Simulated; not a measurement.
# GaAs, r2SCAN: a self-consistent calculation at fixed positions

Program: an electronic-structure code (development build), plane waves with its own PAW datasets. The cell is a known structure type with other elements put in, at an estimated volume. It was generated, and needn't be a real material.

## Input

Lengths are in Å, energies in eV and positions fractional. Keys for the starting density, mixing and convergence are left out.

```yaml
crystal:
  lattice:
    - [0.0, 2.653013, 2.653013]
    - [2.653013, 0.0, 2.653013]
    - [2.653013, 2.653013, 0.0]
  atoms:
    - { symbol: Ga, position: [0.0, 0.0, 0.0] }
    - { symbol: As, position: [0.5, 0.5, 0.5] }
kpoints:
  mp_grid: { grid: [6, 6, 6], shift: [0.0, 0.0, 0.0] }
magnetization:
  spin_polarized: false
scf:
  occupations: { method: fermi_dirac }
  lower_state_search: "off"
hamiltonian:
  pseudopotentials: { kind: paw }
  xc: r2scan
basis:
  ecutwfc: 500
```

## Result

- Free energy: -8654.9548 eV per cell, -4327.4774 eV per atom (its zero depends on the PAW datasets)
- Energy extrapolated to zero smearing: -8654.9373 eV per cell
- Valence electrons: 28
- k-points at the start of the run: 16
- Spin: not polarised

Electrons near each atom are the smooth valence density's integral over a sphere (radii in Å: Ga 1.40, As 1.40). The spheres may overlap, only waves up to 11 Å⁻¹ are summed, and the values aren't ionic charges.

| Atom | Electrons |
|---|---|
| Ga 1 | 12.05 |
| As 2 | 14.18 |

Long-wave Fourier components of the smooth valence density, as its integral over the cell times exp(-iG·r), in electrons:

| h k l | d, Å | Re | Im |
|---|---|---|---|
| 0 0 1 | 3.063 | -1.06 | 0.00 |
| 0 1 0 | 3.063 | -1.06 | 0.00 |
| 1 0 0 | 3.063 | -1.06 | 0.00 |
| 1 1 1 | 3.063 | -1.06 | 0.00 |
| 0 1 1 | 2.653 | 17.6 | 0.00 |
| 1 0 1 | 2.653 | 17.6 | 0.00 |
| 1 1 0 | 2.653 | 17.6 | 0.00 |
| 0 1 -1 | 1.876 | 13.2 | 0.00 |
| 1 0 -1 | 1.876 | 13.2 | 0.00 |
| 1 1 2 | 1.876 | 13.2 | 0.00 |
| 1 2 1 | 1.876 | 13.2 | 0.00 |
| 1 -1 0 | 1.876 | 13.2 | 0.00 |
| 2 1 1 | 1.876 | 13.2 | 0.00 |
| 0 1 2 | 1.600 | 0.23 | 0.00 |

This state isn't known to be the ground state.
